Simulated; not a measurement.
# NbCrS6, PBE: a self-consistent calculation at fixed positions

Program: an electronic-structure code (development build), plane waves with its own PAW datasets. The cell is a known structure type with other elements put in, at an estimated volume. It was generated, and needn't be a real material.

## Input

Lengths are in Å, energies in eV and positions fractional. Keys for the starting density, mixing and convergence are left out.

```yaml
crystal:
  lattice:
    - [0.0, 6.638599, 0.0]
    - [6.638599, 0.0, 0.0]
    - [3.3193, 3.3193, -5.064445]
  atoms:
    - { symbol: Nb, position: [0.0, 0.0, 0.0] }
    - { symbol: Cr, position: [0.5, 0.5, 0.0] }
    - { symbol: S, position: [0.244, 0.244, 0.0] }
    - { symbol: S, position: [0.244, 0.756, 0.0] }
    - { symbol: S, position: [0.756, 0.756, 0.0] }
    - { symbol: S, position: [0.756, 0.244, 0.0] }
    - { symbol: S, position: [0.216, 0.216, 0.568] }
    - { symbol: S, position: [0.784, 0.784, 0.432] }
kpoints:
  mp_grid: { grid: [3, 3, 4], shift: [0.0, 0.0, 0.5] }
magnetization:
  spin_polarized: false
scf:
  occupations: { method: cold, width: 0.2443 }
  lower_state_search: "off"
hamiltonian:
  pseudopotentials: { kind: paw }
  xc: pbe
basis:
  ecutwfc: 420
```

## Result

- Free energy: -13340.2639 eV per cell, -1667.5330 eV per atom (its zero depends on the PAW datasets)
- Energy extrapolated to zero smearing: -13340.2623 eV per cell
- Valence electrons: 63
- k-points at the start of the run: 12
- Spin: not polarised

Electrons near each atom are the smooth valence density's integral over a sphere (radii in Å: Nb 1.40, Cr 1.40, S 1.32). The spheres may overlap, only waves up to 11 Å⁻¹ are summed, and the values aren't ionic charges.

| Atom | Electrons |
|---|---|
| Nb 1 | 12.17 |
| Cr 2 | 13.05 |
| S 3 | 5.24 |
| S 4 | 5.24 |
| S 5 | 5.24 |
| S 6 | 5.24 |
| S 7 | 5.27 |
| S 8 | 5.27 |

Long-wave Fourier components of the smooth valence density, as its integral over the cell times exp(-iG·r), in electrons:

| h k l | d, Å | Re | Im |
|---|---|---|---|
| 0 1 0 | 5.552 | 1.04 | 0.00 |
| 1 0 0 | 5.552 | 1.04 | 0.00 |
| 0 1 1 | 5.552 | 1.04 | 0.00 |
| 1 0 1 | 5.552 | 1.04 | 0.00 |
| 0 0 1 | 5.064 | 31.3 | 0.00 |
| 1 1 1 | 4.694 | 29.5 | 0.00 |
| 1 -1 0 | 4.694 | 29.5 | 0.00 |
| 1 1 0 | 3.443 | 12.1 | 0.00 |
| 1 -1 1 | 3.443 | 12.1 | 0.00 |
| 1 -1 -1 | 3.443 | 12.1 | 0.00 |
| 1 1 2 | 3.443 | 12.1 | 0.00 |
| 0 2 1 | 3.319 | 11.3 | 0.00 |
| 2 0 1 | 3.319 | 11.3 | 0.00 |
| 0 1 2 | 3.009 | -5.37 | 0.00 |

This state isn't known to be the ground state.
